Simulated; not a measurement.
# LuB2Co3, a composed functional +U: a self-consistent calculation at fixed positions

Program: an electronic-structure code (development build), plane waves with its own PAW datasets. The cell is strained, with displaced atoms. It was generated, and needn't be a real material.

## Input

Lengths are in Å, energies in eV and positions fractional. Keys for the starting density, mixing and convergence are left out.

```yaml
crystal:
  lattice:
    - [4.899653, -0.075591, 0.063476]
    - [-2.515291, 4.336217, -0.029496]
    - [0.038848, 0.001584, 3.03767]
  atoms:
    - { symbol: Lu, position: [0.966628, 0.984121, 0.974007] }
    - { symbol: B, position: [0.319468, 0.666377, 0.985203] }
    - { symbol: B, position: [0.661254, 0.326173, 0.988244] }
    - { symbol: Co, position: [0.52686, 0.003138, 0.520621] }
    - { symbol: Co, position: [0.509699, 0.507611, 0.505064] }
    - { symbol: Co, position: [0.01506, 0.500865, 0.47741] }
kpoints:
  mp_grid: { grid: [4, 4, 6], shift: [0.5, 0.0, 0.0] }
magnetization:
  spin_polarized: false
scf:
  occupations: { method: fermi_dirac }
  lower_state_search: "off"
hamiltonian:
  pseudopotentials: { kind: paw }
  xc: { exchange: r2scan, correlation: pbe }
  hubbard:
    projectors: all-electron-ortho-atomic
    sites: [{ species: Lu, l: f, u_eff: 7.89 }]
basis:
  ecutwfc: 500
```

## Result

- Free energy: -30449.5813 eV per cell, -5074.9302 eV per atom (its zero depends on the PAW datasets)
- Energy extrapolated to zero smearing: -30449.5273 eV per cell
- Valence electrons: 82
- k-points at the start of the run: 48
- Spin: not polarised

Electrons near each atom are the smooth valence density's integral over a sphere (radii in Å: Lu 1.40, B 1.15, Co 1.39). The spheres may overlap, only waves up to 11 Å⁻¹ are summed, and the values aren't ionic charges.

| Atom | Electrons |
|---|---|
| Lu 1 | 23.09 |
| B 2 | 3.15 |
| B 3 | 3.06 |
| Co 4 | 17.52 |
| Co 5 | 17.39 |
| Co 6 | 17.54 |

Eigenvalues of the Hubbard occupation matrices (for one spin):

- Lu 1 4f: 1.00 1.00 1.00 1.00 1.00 1.00 1.00

Long-wave Fourier components of the smooth valence density, as its integral over the cell times exp(-iG·r), in electrons:

| h k l | d, Å | Re | Im |
|---|---|---|---|
| 1 -1 0 | 4.312 | 3.68 | 5.46 |
| 0 1 0 | 4.297 | 3.73 | 2.49 |
| 1 0 0 | 4.199 | 3.54 | 6.06 |
| 0 0 1 | 3.037 | -18.0 | 3.35 |
| 1 -1 1 | 2.509 | 24.6 | 1.96 |
| 1 -2 0 | 2.506 | 5.82 | 0.32 |
| 1 0 1 | 2.488 | 24.0 | 0.42 |
| 0 1 1 | 2.482 | 25.0 | 6.19 |
| 0 1 -1 | 2.478 | 25.4 | -4.01 |
| 1 -1 -1 | 2.458 | 25.0 | -3.77 |
| 2 -1 0 | 2.448 | 4.46 | 4.34 |
| 1 1 0 | 2.440 | 5.02 | 6.77 |
| 1 0 -1 | 2.434 | 25.5 | 2.60 |
| 2 -2 0 | 2.156 | 42.4 | -2.18 |

This state isn't known to be the ground state.
